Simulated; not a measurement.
# I2Se2Cl2, LDA: a self-consistent calculation at fixed positions

Program: an electronic-structure code (development build), plane waves with its own PAW datasets. The cell is a known structure type with other elements put in, then strained and with its atoms displaced. It was generated, and needn't be a real material.

## Input

Lengths are in Å, energies in eV and positions fractional. Keys for the starting density, mixing and convergence are left out.

```yaml
crystal:
  lattice:
    - [4.369573, 0.060401, -0.118365]
    - [0.052348, 3.697183, 0.019096]
    - [-0.235273, 0.043796, 8.778237]
  atoms:
    - { symbol: I, position: [0.001123, 0.492994, 0.11742] }
    - { symbol: I, position: [0.486849, 0.009397, 0.878547] }
    - { symbol: Se, position: [0.008388, 0.015787, 0.970116] }
    - { symbol: Se, position: [0.503229, 0.492363, 0.030611] }
    - { symbol: Cl, position: [0.006334, 0.009947, 0.343425] }
    - { symbol: Cl, position: [0.511112, 0.51374, 0.644464] }
kpoints:
  mp_grid: { grid: [4, 5, 2], shift: [0.0, 0.0, 0.5] }
magnetization:
  spin_polarized: false
scf:
  occupations: { method: fermi_dirac, width: 0.0196 }
  lower_state_search: "off"
hamiltonian:
  pseudopotentials: { kind: paw }
  xc: lda
basis:
  ecutwfc: 420
```

## Result

- Free energy: -27550.6280 eV per cell, -4591.7713 eV per atom (its zero depends on the PAW datasets)
- Energy extrapolated to zero smearing: -27550.6248 eV per cell
- Valence electrons: 80
- k-points at the start of the run: 20
- Spin: not polarised

Electrons near each atom are the smooth valence density's integral over a sphere (radii in Å: I 1.40, Se 1.40, Cl 1.28). The spheres may overlap, only waves up to 11 Å⁻¹ are summed, and the values aren't ionic charges.

| Atom | Electrons |
|---|---|
| I 1 | 15.89 |
| I 2 | 15.80 |
| Se 3 | 16.36 |
| Se 4 | 16.33 |
| Cl 5 | 6.15 |
| Cl 6 | 6.12 |

Long-wave Fourier components of the smooth valence density, as its integral over the cell times exp(-iG·r), in electrons:

| h k l | d, Å | Re | Im |
|---|---|---|---|
| 0 0 1 | 8.768 | 45.0 | -0.06 |
| 0 0 2 | 4.384 | 23.0 | -0.32 |
| 1 0 0 | 4.364 | 0.03 | -1.40 |
| 1 0 -1 | 3.994 | 0.12 | 18.2 |
| 1 0 1 | 3.825 | 0.90 | -20.2 |
| 0 1 0 | 3.696 | -0.04 | -2.90 |
| 0 1 1 | 3.420 | -0.24 | 10.1 |
| 0 1 -1 | 3.392 | 0.28 | -15.2 |
| 1 0 -2 | 3.180 | -1.49 | 5.09 |
| 1 0 2 | 3.012 | 1.46 | -5.77 |
| 0 0 3 | 2.923 | 12.4 | 0.15 |
| 1 1 0 | 2.861 | 8.15 | -2.74 |
| 0 1 2 | 2.842 | -0.15 | 31.4 |
| 0 1 -2 | 2.810 | -1.73 | -34.0 |

This state isn't known to be the ground state.
